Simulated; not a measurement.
# CaF6P, PBE: a self-consistent calculation at fixed positions

Program: an electronic-structure code (development build), plane waves with its own PAW datasets. The cell is a known structure type with other elements put in, then strained and with its atoms displaced. It was generated, and needn't be a real material.

## Input

Lengths are in Å, energies in eV and positions fractional. Keys for the starting density, mixing and convergence are left out.

```yaml
crystal:
  lattice:
    - [0.02545, 3.70385, 3.789323]
    - [3.994698, -0.085009, 3.899782]
    - [3.902337, 3.721948, 0.007352]
  atoms:
    - { symbol: Ca, position: [0.504154, 0.492622, 0.505639] }
    - { symbol: F, position: [0.81879, 0.197008, 0.195772] }
    - { symbol: F, position: [0.195029, 0.788613, 0.205176] }
    - { symbol: F, position: [0.199066, 0.799663, 0.783886] }
    - { symbol: F, position: [0.820986, 0.192927, 0.804207] }
    - { symbol: F, position: [0.200455, 0.195854, 0.824127] }
    - { symbol: F, position: [0.831184, 0.794904, 0.173066] }
    - { symbol: P, position: [0.95743, 0.028401, 0.017556] }
kpoints:
  mp_grid: { grid: [4, 4, 4], shift: [0.5, 0.0, 0.0] }
magnetization:
  spin_polarized: false
scf:
  occupations: { method: fermi_dirac, width: 0.1304 }
  lower_state_search: "off"
hamiltonian:
  pseudopotentials: { kind: paw }
  xc: pbe
total_charge: 1
basis:
  ecutwfc: 420
```

## Result

- Free energy: -7429.1317 eV per cell, -928.6415 eV per atom (its zero depends on the PAW datasets)
- Energy extrapolated to zero smearing: -7429.1317 eV per cell
- Valence electrons: 56
- k-points at the start of the run: 32
- Spin: not polarised

Electrons near each atom are the smooth valence density's integral over a sphere (radii in Å: Ca 1.40, F 0.96, P 1.39). The spheres may overlap, only waves up to 11 Å⁻¹ are summed, and the values aren't ionic charges.

| Atom | Electrons |
|---|---|
| Ca 1 | 8.31 |
| F 2 | 7.05 |
| F 3 | 6.88 |
| F 4 | 6.78 |
| F 5 | 7.11 |
| F 6 | 6.90 |
| F 7 | 7.01 |
| P 8 | 15.27 |

Long-wave Fourier components of the smooth valence density, as its integral over the cell times exp(-iG·r), in electrons:

| h k l | d, Å | Re | Im |
|---|---|---|---|
| 0 1 0 | 4.547 | 7.11 | -0.20 |
| 1 1 1 | 4.412 | 6.32 | -0.20 |
| 0 0 1 | 4.407 | 8.50 | 0.25 |
| 1 0 0 | 4.376 | 9.82 | -0.47 |
| 0 1 1 | 3.934 | 22.9 | -0.52 |
| 1 1 0 | 3.838 | 23.8 | 0.50 |
| 1 0 1 | 3.754 | 23.4 | -0.33 |
| 1 2 1 | 2.789 | -1.01 | 0.32 |
| 1 -1 0 | 2.739 | 0.59 | 0.24 |
| 0 1 -1 | 2.720 | 0.85 | -1.11 |
| 1 0 -1 | 2.707 | 1.83 | 1.97 |
| 1 1 2 | 2.693 | -0.53 | -1.29 |
| 2 1 1 | 2.649 | 1.12 | 1.50 |
| 0 2 1 | 2.394 | -7.26 | -1.06 |

This state isn't known to be the ground state.
